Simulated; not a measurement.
# Br2Sb4, CAM-B3LYP: a self-consistent calculation at fixed positions

Program: an electronic-structure code (development build), plane waves with its own PAW datasets. The cell is a known structure type with other elements put in, at an estimated volume. It was generated, and needn't be a real material.

## Input

Lengths are in Å, energies in eV and positions fractional. Keys for the starting density, mixing and convergence are left out.

```yaml
crystal:
  lattice:
    - [6.176203, 0.0, 0.0]
    - [0.0, 7.146002, 0.0]
    - [0.0, 0.0, 3.533289]
  atoms:
    - { symbol: Br, position: [0.0, 0.0, 0.0] }
    - { symbol: Br, position: [0.5, 0.5, 0.5] }
    - { symbol: Sb, position: [0.1634, 0.3723, 0.0] }
    - { symbol: Sb, position: [0.8366, 0.6277, 0.0] }
    - { symbol: Sb, position: [0.6634, 0.1277, 0.5] }
    - { symbol: Sb, position: [0.3366, 0.8723, 0.5] }
kpoints:
  mp_grid: { grid: [2, 2, 3], shift: [0, 0, 0] }
magnetization:
  spin_polarized: false
scf:
  occupations: { method: methfessel_paxton, width: 0.1633 }
hamiltonian:
  pseudopotentials: { kind: paw }
  xc: cam_b3lyp
basis:
  ecutwfc: 420
```

## Result

The hybrid ran on the mesh above. Its free energy and density were then corrected to a 3×3×5 mesh, by adding the change that a BLYP run showed between the two meshes.

- Free energy: -31612.1666 eV per cell, -5268.6944 eV per atom (its zero depends on the PAW datasets)
- Valence electrons: 74
- k-points at the start of the run: 8
- Spin: not polarised

Electrons near each atom are the smooth valence density's integral over a sphere (radii in Å: Br 1.40, Sb 1.40). The spheres may overlap, only waves up to 11 Å⁻¹ are summed, and the values aren't ionic charges.

| Atom | Electrons |
|---|---|
| Br 1 | 6.24 |
| Br 2 | 6.24 |
| Sb 3 | 13.04 |
| Sb 4 | 13.04 |
| Sb 5 | 13.04 |
| Sb 6 | 13.04 |

Long-wave Fourier components of the smooth valence density, as its integral over the cell times exp(-iG·r), in electrons:

| h k l | d, Å | Re | Im |
|---|---|---|---|
| 1 1 0 | 4.673 | -7.26 | 0.00 |
| 1 -1 0 | 4.673 | -7.26 | 0.00 |
| 0 2 0 | 3.573 | 5.92 | 0.00 |
| 0 1 1 | 3.167 | -19.2 | 0.00 |
| 0 1 -1 | 3.167 | -19.2 | 0.00 |
| 1 2 0 | 3.093 | 31.1 | 0.00 |
| 1 -2 0 | 3.093 | -31.1 | 0.00 |
| 2 0 0 | 3.088 | -10.8 | 0.00 |
| 1 0 1 | 3.067 | 24.4 | 0.00 |
| 1 0 -1 | 3.067 | 24.4 | 0.00 |
| 2 1 0 | 2.835 | -21.5 | 0.00 |
| 2 -1 0 | 2.835 | 21.5 | 0.00 |
| 1 1 1 | 2.818 | -20.6 | 0.00 |
| 1 1 -1 | 2.818 | -20.6 | 0.00 |

This state isn't known to be the ground state.
